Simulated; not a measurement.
# Ni2SrSb2Na3OBr, a composed functional: a self-consistent calculation at fixed positions

Program: an electronic-structure code (development build), plane waves with its own PAW datasets. The cell is a stack of two films. It was generated, and needn't be a real material.

## Input

Lengths are in Å, energies in eV and positions fractional. Keys for the starting density, mixing and convergence are left out.

```yaml
crystal:
  lattice:
    - [4.525096, 0.003872, 0.001816]
    - [-0.003872, -4.506181, 3.6e-05]
    - [0.0042, -8.3e-05, 10.442974]
  atoms:
    - { symbol: Ni, position: [0.606199, 0.593813, 0.424208] }
    - { symbol: Ni, position: [0.087592, 0.112105, 0.432022] }
    - { symbol: Sr, position: [0.110318, 0.608874, 0.187239] }
    - { symbol: Sb, position: [0.611782, 0.072374, 0.312985] }
    - { symbol: Sb, position: [0.597125, 0.087098, 0.067155] }
    - { symbol: Na, position: [0.397631, 0.03812, 0.865994] }
    - { symbol: Na, position: [0.398687, 0.534186, 0.63583] }
    - { symbol: Na, position: [0.895214, 0.504694, 0.850939] }
    - { symbol: O, position: [0.408385, 0.505564, 0.86114] }
    - { symbol: Br, position: [0.889972, 0.013772, 0.641002] }
kpoints:
  mp_grid: { grid: [4, 4, 2], shift: [0.5, 0.5, 0.0] }
magnetization:
  spin_polarized: false
scf:
  occupations: { method: fermi_dirac, width: 0.0122 }
  lower_state_search: "off"
hamiltonian:
  pseudopotentials: { kind: paw }
  xc:
    exchange: { pbe: { weight: 1.0, kappa: 0.624, mu: 0.2212 } }
    correlation: pbesol
basis:
  ecutwfc: 420
```

## Result

- Free energy: -36033.9428 eV per cell, -3603.3943 eV per atom (its zero depends on the PAW datasets)
- Energy extrapolated to zero smearing: -36033.9428 eV per cell
- Valence electrons: 116
- k-points at the start of the run: 16
- Spin: not polarised

Electrons near each atom are the smooth valence density's integral over a sphere (radii in Å: Ni 1.38, Sr 1.40, Sb 1.40, Na 1.40, O 0.95, Br 1.40). The spheres may overlap, only waves up to 11 Å⁻¹ are summed, and the values aren't ionic charges.

| Atom | Electrons |
|---|---|
| Ni 1 | 17.45 |
| Ni 2 | 17.48 |
| Sr 3 | 8.02 |
| Sb 4 | 13.40 |
| Sb 5 | 13.33 |
| Na 6 | 8.74 |
| Na 7 | 8.39 |
| Na 8 | 8.43 |
| O 9 | 5.55 |
| Br 10 | 6.14 |

Long-wave Fourier components of the smooth valence density, as its integral over the cell times exp(-iG·r), in electrons:

| h k l | d, Å | Re | Im |
|---|---|---|---|
| 0 0 1 | 10.443 | -15.6 | -13.2 |
| 0 0 2 | 5.221 | 8.20 | 28.0 |
| 1 0 0 | 4.525 | -19.4 | 6.87 |
| 0 1 0 | 4.506 | 5.46 | -8.47 |
| 1 0 1 | 4.153 | 3.49 | 1.45 |
| 1 0 -1 | 4.151 | -15.7 | -2.74 |
| 0 1 1 | 4.138 | -0.66 | -16.5 |
| 0 1 -1 | 4.137 | 5.89 | 12.2 |
| 0 0 3 | 3.481 | -6.53 | -17.9 |
| 1 0 2 | 3.421 | -4.95 | -1.97 |
| 1 0 -2 | 3.418 | 1.78 | 5.35 |
| 0 1 2 | 3.412 | 9.53 | -4.52 |
| 0 1 -2 | 3.411 | 0.47 | -4.00 |
| 1 -1 0 | 3.196 | 5.67 | 4.57 |

This state isn't known to be the ground state.
